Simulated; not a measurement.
# LuAs2O8, PBE: a self-consistent calculation at fixed positions

Program: an electronic-structure code (development build), plane waves with its own PAW datasets. The cell is a crystal's, with a point defect. It was generated, and needn't be a real material.

## Input

Lengths are in Å, energies in eV and positions fractional. Keys for the starting density, mixing and convergence are left out.

```yaml
crystal:
  lattice:
    - [-3.440308, 3.452043, 3.127563]
    - [3.607542, -3.432735, 3.29264]
    - [3.417501, 3.409928, -3.106016]
  atoms:
    - { symbol: Lu, position: [0.869737, 0.123447, 0.765325] }
    - { symbol: As, position: [0.616916, 0.362189, 0.241232] }
    - { symbol: As, position: [0.379689, 0.630257, 0.755122] }
    - { symbol: O, position: [0.624269, 0.190582, 0.426617] }
    - { symbol: O, position: [0.19555, 0.257876, 0.559702] }
    - { symbol: O, position: [0.26184, 0.205779, 0.059308] }
    - { symbol: O, position: [0.213449, 0.632077, 0.945308] }
    - { symbol: O, position: [0.362871, 0.795677, 0.578064] }
    - { symbol: O, position: [0.801815, 0.379746, 0.052833] }
    - { symbol: O, position: [0.740306, 0.814527, 0.928668] }
    - { symbol: O, position: [0.790095, 0.737327, 0.432521] }
kpoints:
  mp_grid: { grid: [4, 4, 4], shift: [0.5, 0.0, 0.5] }
magnetization:
  spin_polarized: false
scf:
  occupations: { method: fermi_dirac }
  lower_state_search: "off"
hamiltonian:
  pseudopotentials: { kind: paw }
  xc: pbe
total_charge: 1
basis:
  ecutwfc: 420
```

## Result

- Free energy: -28980.4962 eV per cell, -2634.5906 eV per atom (its zero depends on the PAW datasets)
- Energy extrapolated to zero smearing: -28980.2103 eV per cell
- Valence electrons: 102
- k-points at the start of the run: 32
- Spin: not polarised

Electrons near each atom are the smooth valence density's integral over a sphere (radii in Å: Lu 1.40, As 1.40, O 0.95). The spheres may overlap, only waves up to 11 Å⁻¹ are summed, and the values aren't ionic charges.

| Atom | Electrons |
|---|---|
| Lu 1 | 22.89 |
| As 2 | 16.19 |
| As 3 | 16.81 |
| O 4 | 5.64 |
| O 5 | 5.43 |
| O 6 | 5.67 |
| O 7 | 5.61 |
| O 8 | 5.68 |
| O 9 | 5.63 |
| O 10 | 5.61 |
| O 11 | 5.46 |

Long-wave Fourier components of the smooth valence density, as its integral over the cell times exp(-iG·r), in electrons:

| h k l | d, Å | Re | Im |
|---|---|---|---|
| 1 -1 0 | 4.923 | -0.32 | 21.9 |
| 0 0 1 | 4.890 | 3.69 | 21.1 |
| 0 1 0 | 4.863 | -2.40 | -14.8 |
| 1 0 0 | 4.700 | -5.47 | 14.5 |
| 0 1 -1 | 4.670 | 4.94 | -16.2 |
| 1 0 -1 | 4.615 | -1.58 | -12.6 |
| 1 -1 -1 | 3.509 | 45.5 | 2.04 |
| 1 -1 1 | 3.431 | -45.7 | 1.42 |
| 1 1 -1 | 3.207 | 0.99 | -17.9 |
| 1 -2 0 | 2.865 | 13.7 | 11.9 |
| 0 1 1 | 2.859 | -12.6 | 10.3 |
| 1 0 1 | 2.804 | 11.0 | 12.5 |
| 1 -2 1 | 2.803 | 10.4 | -9.15 |
| 2 -1 -1 | 2.767 | -11.8 | 12.3 |

This state isn't known to be the ground state.
